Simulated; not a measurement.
# C4In2N4, r2SCAN with spin-orbit coupling: a self-consistent calculation at fixed positions

Program: an electronic-structure code (development build), plane waves with its own PAW datasets. The cell is a known structure type with other elements put in, then strained and with its atoms displaced. It was generated, and needn't be a real material.

## Input

Lengths are in Å, energies in eV and positions fractional. Keys for the starting density, mixing and convergence are left out.

```yaml
crystal:
  lattice:
    - [6.441574, 0.021775, 0.001622]
    - [0.021775, 6.41565, -0.039427]
    - [0.001622, -0.039427, 6.427833]
  atoms:
    - { symbol: C, position: [0.186168, 0.182608, 0.192607] }
    - { symbol: C, position: [0.193684, 0.80768, 0.813914] }
    - { symbol: C, position: [0.812442, 0.805911, 0.184171] }
    - { symbol: C, position: [0.817361, 0.187937, 0.807282] }
    - { symbol: In, position: [0.997406, 0.998243, 0.001344] }
    - { symbol: In, position: [0.494405, 0.500922, 0.500406] }
    - { symbol: "N", position: [0.298294, 0.300585, 0.303018] }
    - { symbol: "N", position: [0.308729, 0.699923, 0.703094] }
    - { symbol: "N", position: [0.70679, 0.702949, 0.3037] }
    - { symbol: "N", position: [0.698609, 0.297751, 0.701882] }
kpoints:
  mp_grid: { grid: [3, 3, 3], shift: [0.0, 0.0, 0.5] }
magnetization:
  noncollinear: true
  spin_orbit: true
scf:
  occupations: { method: fermi_dirac }
hamiltonian:
  pseudopotentials: { kind: paw_fr }
  xc: r2scan
basis:
  ecutwfc: 500
```

## Result

- Free energy: -13741.2696 eV per cell, -1374.1270 eV per atom (its zero depends on the PAW datasets)
- Energy extrapolated to zero smearing: -13741.1530 eV per cell
- Valence electrons: 62
- k-points at the start of the run: 14
- Spin: spinor wavefunctions, with every site's spin moment under 0.01 μB

Electrons near each atom are the smooth valence density's integral over a sphere (radii in Å: C 1.06, In 1.40, N 1.02). The spheres may overlap, only waves up to 11 Å⁻¹ are summed, and the values aren't ionic charges.

| Atom | Electrons |
|---|---|
| C 1 | 4.24 |
| C 2 | 4.33 |
| C 3 | 4.36 |
| C 4 | 4.30 |
| In 5 | 11.87 |
| In 6 | 11.44 |
| N 7 | 5.11 |
| N 8 | 5.19 |
| N 9 | 5.16 |
| N 10 | 5.13 |

Long-wave Fourier components of the smooth valence density, as its integral over the cell times exp(-iG·r), in electrons:

| h k l | d, Å | Re | Im |
|---|---|---|---|
| 1 0 0 | 6.441 | -0.39 | -0.17 |
| 0 0 1 | 6.428 | -0.51 | 0.01 |
| 0 1 0 | 6.415 | -0.36 | 0.30 |
| 0 1 -1 | 4.569 | 22.9 | 0.53 |
| 1 1 0 | 4.561 | 22.9 | 0.30 |
| 1 0 1 | 4.551 | 22.9 | -0.19 |
| 1 0 -1 | 4.549 | 23.0 | 1.02 |
| 1 -1 0 | 4.530 | 23.0 | 0.62 |
| 0 1 1 | 4.513 | 22.9 | 0.19 |
| 1 1 -1 | 3.734 | 0.26 | -22.1 |
| 1 -1 1 | 3.719 | -0.66 | -22.4 |
| 1 1 1 | 3.705 | 0.69 | 22.0 |
| 1 -1 -1 | 3.687 | 0.52 | 21.4 |
| 2 0 0 | 3.221 | -2.09 | 1.46 |

A later search on this cell and these settings reached a state 4.2 meV per atom lower, so the state above isn't the ground state.
